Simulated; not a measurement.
# Ba2Ag4S4, a composed functional: a self-consistent calculation at fixed positions

Program: an electronic-structure code (development build), plane waves with its own PAW datasets. The cell is a slab in vacuum. It was generated, and needn't be a real material.

## Input

Lengths are in Å, energies in eV and positions fractional. Keys for the starting density, mixing and convergence are left out.

```yaml
crystal:
  lattice:
    - [7.316598, 0.0, 0.0]
    - [0.104694, -4.401799, 0.0]
    - [0.0, 0.0, 23.64047407]
  atoms:
    - { symbol: Ba, position: [0.01415, 0.672827, 0.47331283] }
    - { symbol: Ba, position: [0.059746, 0.130969, 0.64044714] }
    - { symbol: Ag, position: [0.609002, 0.570114, 0.36301547] }
    - { symbol: Ag, position: [0.647891, 0.147497, 0.51992325] }
    - { symbol: Ag, position: [0.416929, 0.102028, 0.41843512] }
    - { symbol: Ag, position: [0.406276, 0.577042, 0.59815431] }
    - { symbol: S, position: [0.208864, 0.503654, 0.35955286] }
    - { symbol: S, position: [0.242717, 0.14882, 0.52989029] }
    - { symbol: S, position: [0.756727, 0.112739, 0.41546789] }
    - { symbol: S, position: [0.76915, 0.625382, 0.57549081] }
kpoints:
  mp_grid: { grid: [3, 4, 1], shift: [0.0, 0.0, 0.0] }
magnetization:
  spin_polarized: false
scf:
  occupations: { method: fermi_dirac }
  lower_state_search: "off"
hamiltonian:
  pseudopotentials: { kind: paw }
  xc: { exchange: rpbe, correlation: pbe }
efield:
  axis: 3
  dipole_correction: true
basis:
  ecutwfc: 420
```

## Result

- Free energy: -45939.1514 eV per cell, -4593.9151 eV per atom (its zero depends on the PAW datasets)
- Energy extrapolated to zero smearing: -45939.0509 eV per cell
- Valence electrons: 120
- k-points at the start of the run: 7
- Spin: not polarised

Electrons near each atom are the smooth valence density's integral over a sphere (radii in Å: Ba 1.40, Ag 1.40, S 1.32). The spheres may overlap, only waves up to 11 Å⁻¹ are summed, and the values aren't ionic charges.

| Atom | Electrons |
|---|---|
| Ba 1 | 7.40 |
| Ba 2 | 7.34 |
| Ag 3 | 17.85 |
| Ag 4 | 17.95 |
| Ag 5 | 17.95 |
| Ag 6 | 17.87 |
| S 7 | 5.02 |
| S 8 | 5.26 |
| S 9 | 5.29 |
| S 10 | 5.24 |

Long-wave Fourier components of the smooth valence density, as its integral over the cell times exp(-iG·r), in electrons:

| h k l | d, Å | Re | Im |
|---|---|---|---|
| 0 0 1 | 23.640 | -98.7 | -8.24 |
| 0 0 2 | 11.820 | 48.1 | 9.86 |
| 0 0 3 | 7.880 | 2.33 | -3.13 |
| 1 0 0 | 7.314 | -36.2 | 3.07 |
| 1 0 1 | 6.988 | 37.3 | 7.39 |
| 1 0 -1 | 6.988 | 22.7 | -15.1 |
| 1 0 2 | 6.220 | -22.8 | -7.39 |
| 1 0 -2 | 6.220 | -5.40 | 18.8 |
| 0 0 4 | 5.910 | -28.6 | -7.36 |
| 1 0 3 | 5.361 | -1.97 | -3.99 |
| 1 0 -3 | 5.361 | -7.28 | -12.1 |
| 0 0 5 | 4.728 | 26.3 | 14.3 |
| 1 0 4 | 4.597 | 25.7 | 19.5 |
| 1 0 -4 | 4.597 | 10.8 | 1.75 |

This state isn't known to be the ground state.
